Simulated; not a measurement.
# Ca2Sb2Zn2, r2SCAN: a self-consistent calculation at fixed positions

Program: an electronic-structure code (development build), plane waves with its own PAW datasets. The cell is a known structure type with other elements put in, at an estimated volume. It was generated, and needn't be a real material.

## Input

Lengths are in Å, energies in eV and positions fractional. Keys for the starting density, mixing and convergence are left out.

```yaml
crystal:
  lattice:
    - [4.430281, 0.0, 0.0]
    - [-2.215141, 3.836737, 0.0]
    - [0.0, 0.0, 8.108081]
  atoms:
    - { symbol: Ca, position: [0.0, 0.0, 0.0] }
    - { symbol: Ca, position: [0.0, 0.0, 0.5] }
    - { symbol: Sb, position: [0.3333, 0.6667, 0.75] }
    - { symbol: Sb, position: [0.6666, 0.3333, 0.25] }
    - { symbol: Zn, position: [0.3333, 0.6667, 0.25] }
    - { symbol: Zn, position: [0.6666, 0.3333, 0.75] }
kpoints:
  mp_grid: { grid: [5, 5, 3], shift: [0.0, 0.0, 0.5] }
magnetization:
  spin_polarized: false
scf:
  occupations: { method: fermi_dirac }
  lower_state_search: "off"
hamiltonian:
  pseudopotentials: { kind: paw }
  xc: r2scan
basis:
  ecutwfc: 500
```

## Result

- Free energy: -23296.3932 eV per cell, -3882.7322 eV per atom (its zero depends on the PAW datasets)
- Energy extrapolated to zero smearing: -23296.3384 eV per cell
- Valence electrons: 74
- k-points at the start of the run: 18
- Spin: not polarised

Electrons near each atom are the smooth valence density's integral over a sphere (radii in Å: Ca 1.40, Sb 1.40, Zn 1.40). The spheres may overlap, only waves up to 11 Å⁻¹ are summed, and the values aren't ionic charges.

| Atom | Electrons |
|---|---|
| Ca 1 | 8.50 |
| Ca 2 | 8.50 |
| Sb 3 | 13.35 |
| Sb 4 | 13.35 |
| Zn 5 | 11.49 |
| Zn 6 | 11.49 |

Long-wave Fourier components of the smooth valence density, as its integral over the cell times exp(-iG·r), in electrons:

| h k l | d, Å | Re | Im |
|---|---|---|---|
| 0 0 2 | 4.054 | -27.4 | 0.00 |
| 0 1 0 | 3.837 | -6.85 | 0.00 |
| 1 0 0 | 3.837 | -6.86 | -0.01 |
| 1 -1 0 | 3.837 | -6.86 | -0.01 |
| 0 1 1 | 3.468 | -1.51 | 0.00 |
| 0 1 -1 | 3.468 | 1.51 | 0.00 |
| 1 -1 1 | 3.468 | -1.50 | 0.00 |
| 1 -1 -1 | 3.468 | 1.50 | 0.00 |
| 1 0 1 | 3.468 | 1.50 | 0.00 |
| 1 0 -1 | 3.468 | -1.50 | 0.00 |
| 0 1 2 | 2.787 | 26.9 | 0.00 |
| 0 1 -2 | 2.787 | 26.9 | 0.00 |
| 1 -1 2 | 2.787 | 26.9 | 0.01 |
| 1 -1 -2 | 2.787 | 26.9 | 0.01 |

This state isn't known to be the ground state.
